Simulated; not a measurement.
# La2Au6, HSE06: a self-consistent calculation at fixed positions

Program: an electronic-structure code (development build), plane waves with its own PAW datasets. The cell is a known structure type with other elements put in, at an estimated volume. It was generated, and needn't be a real material.

## Input

Lengths are in Å, energies in eV and positions fractional. Keys for the starting density, mixing and convergence are left out.

```yaml
crystal:
  lattice:
    - [6.444476, 0.0, 0.0]
    - [0.0, 5.002856, 0.0]
    - [0.0, 0.0, 5.105613]
  atoms:
    - { symbol: La, position: [0.0, 0.0, 0.655] }
    - { symbol: La, position: [0.5, 0.5, 0.345] }
    - { symbol: Au, position: [0.0, 0.5, 0.345] }
    - { symbol: Au, position: [0.5, 0.0, 0.655] }
    - { symbol: Au, position: [0.25, 0.0, 0.155] }
    - { symbol: Au, position: [0.75, 0.0, 0.155] }
    - { symbol: Au, position: [0.75, 0.5, 0.845] }
    - { symbol: Au, position: [0.25, 0.5, 0.845] }
kpoints:
  mp_grid: { grid: [2, 2, 2], shift: [0, 0, 0] }
magnetization:
  spin_polarized: false
scf:
  occupations: { method: fermi_dirac }
hamiltonian:
  pseudopotentials: { kind: paw }
  xc: hse06
basis:
  ecutwfc: 420
```

## Result

The hybrid ran on the mesh above. Its free energy and density were then corrected to a 3×4×4 mesh, by adding the change that a PBE run showed between the two meshes.

- Free energy: -91427.5125 eV per cell, -11428.4391 eV per atom (its zero depends on the PAW datasets)
- Valence electrons: 136
- k-points at the start of the run: 8
- Spin: not polarised

Electrons near each atom are the smooth valence density's integral over a sphere (radii in Å: La 1.40, Au 1.40). The spheres may overlap, only waves up to 11 Å⁻¹ are summed, and the values aren't ionic charges.

| Atom | Electrons |
|---|---|
| La 1 | 8.28 |
| La 2 | 8.28 |
| Au 3 | 17.90 |
| Au 4 | 17.90 |
| Au 5 | 17.92 |
| Au 6 | 17.92 |
| Au 7 | 17.92 |
| Au 8 | 17.92 |

Long-wave Fourier components of the smooth valence density, as its integral over the cell times exp(-iG·r), in electrons:

| h k l | d, Å | Re | Im |
|---|---|---|---|
| 0 0 1 | 5.106 | 9.53 | 0.00 |
| 1 0 1 | 4.002 | 0.00 | -13.9 |
| 1 0 -1 | 4.002 | 0.00 | 13.9 |
| 1 1 0 | 3.952 | -16.8 | 0.00 |
| 1 -1 0 | 3.952 | -16.8 | 0.00 |
| 0 1 1 | 3.573 | 0.00 | -13.8 |
| 0 1 -1 | 3.573 | 0.00 | 13.8 |
| 2 0 0 | 3.222 | -16.0 | 0.00 |
| 1 1 1 | 3.125 | 8.97 | 0.00 |
| 1 1 -1 | 3.125 | 8.97 | 0.00 |
| 1 -1 1 | 3.125 | 8.97 | 0.00 |
| 1 -1 -1 | 3.125 | 8.97 | 0.00 |
| 2 0 1 | 2.725 | -39.8 | 0.00 |
| 2 0 -1 | 2.725 | -39.8 | 0.00 |

This state isn't known to be the ground state.
